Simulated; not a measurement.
# Te2Ni, r2SCAN0: a self-consistent calculation at fixed positions

Program: an electronic-structure code (development build), plane waves with its own PAW datasets. The cell is strained, with displaced atoms. It was generated, and needn't be a real material.

## Input

Lengths are in Å, energies in eV and positions fractional. Keys for the starting density, mixing and convergence are left out.

```yaml
crystal:
  lattice:
    - [1.863922, 3.139273, -0.00922]
    - [-1.962656, 3.196278, -0.122116]
    - [0.154885, -0.10403, 5.252392]
  atoms:
    - { symbol: Te, position: [0.376431, 0.264949, 0.280844] }
    - { symbol: Te, position: [0.624967, 0.779638, 0.787769] }
    - { symbol: Ni, position: [0.995181, 0.051994, 0.991959], spin: 2.0 }
kpoints:
  mp_grid: { grid: [6, 5, 4], shift: [0, 0, 0] }
magnetization:
  spin_polarized: true
scf:
  occupations: { method: fermi_dirac, width: 0.0347 }
hamiltonian:
  pseudopotentials: { kind: paw }
  xc: r2scan0
basis:
  ecutwfc: 500
```

## Result

- Free energy: -19831.5117 eV per cell, -6610.5039 eV per atom (its zero depends on the PAW datasets)
- Energy extrapolated to zero smearing: -19831.5117 eV per cell
- Valence electrons: 50
- k-points at the start of the run: 62
- Spin: collinear, with every site's spin moment under 0.01 μB

Electrons near each atom are the smooth valence density's integral over a sphere (radii in Å: Te 1.40, Ni 1.38). The spheres may overlap, only waves up to 11 Å⁻¹ are summed, and the values aren't ionic charges.

| Atom | Electrons |
|---|---|
| Te 1 | 14.18 |
| Te 2 | 14.31 |
| Ni 3 | 18.42 |

Long-wave Fourier components of the smooth valence density, as its integral over the cell times exp(-iG·r), in electrons:

| h k l | d, Å | Re | Im |
|---|---|---|---|
| 0 0 1 | 5.242 | 16.8 | 0.68 |
| 0 1 0 | 3.313 | 14.5 | -4.71 |
| 1 0 0 | 3.230 | 0.07 | 0.47 |
| 1 1 0 | 3.165 | -0.76 | -2.03 |
| 0 1 -1 | 2.895 | 30.6 | -3.63 |
| 1 0 1 | 2.786 | 0.89 | 3.81 |
| 1 1 -1 | 2.758 | 0.37 | -5.33 |
| 0 1 1 | 2.715 | -3.45 | 2.41 |
| 1 0 -1 | 2.715 | 24.5 | 2.16 |
| 1 1 1 | 2.664 | 22.9 | -7.02 |
| 0 0 2 | 2.621 | -2.32 | 8.21 |
| 0 1 -2 | 2.130 | 10.1 | -4.61 |
| 1 0 2 | 2.065 | 18.4 | -2.18 |
| 1 1 -2 | 2.059 | 18.3 | -1.69 |

This state isn't known to be the ground state.
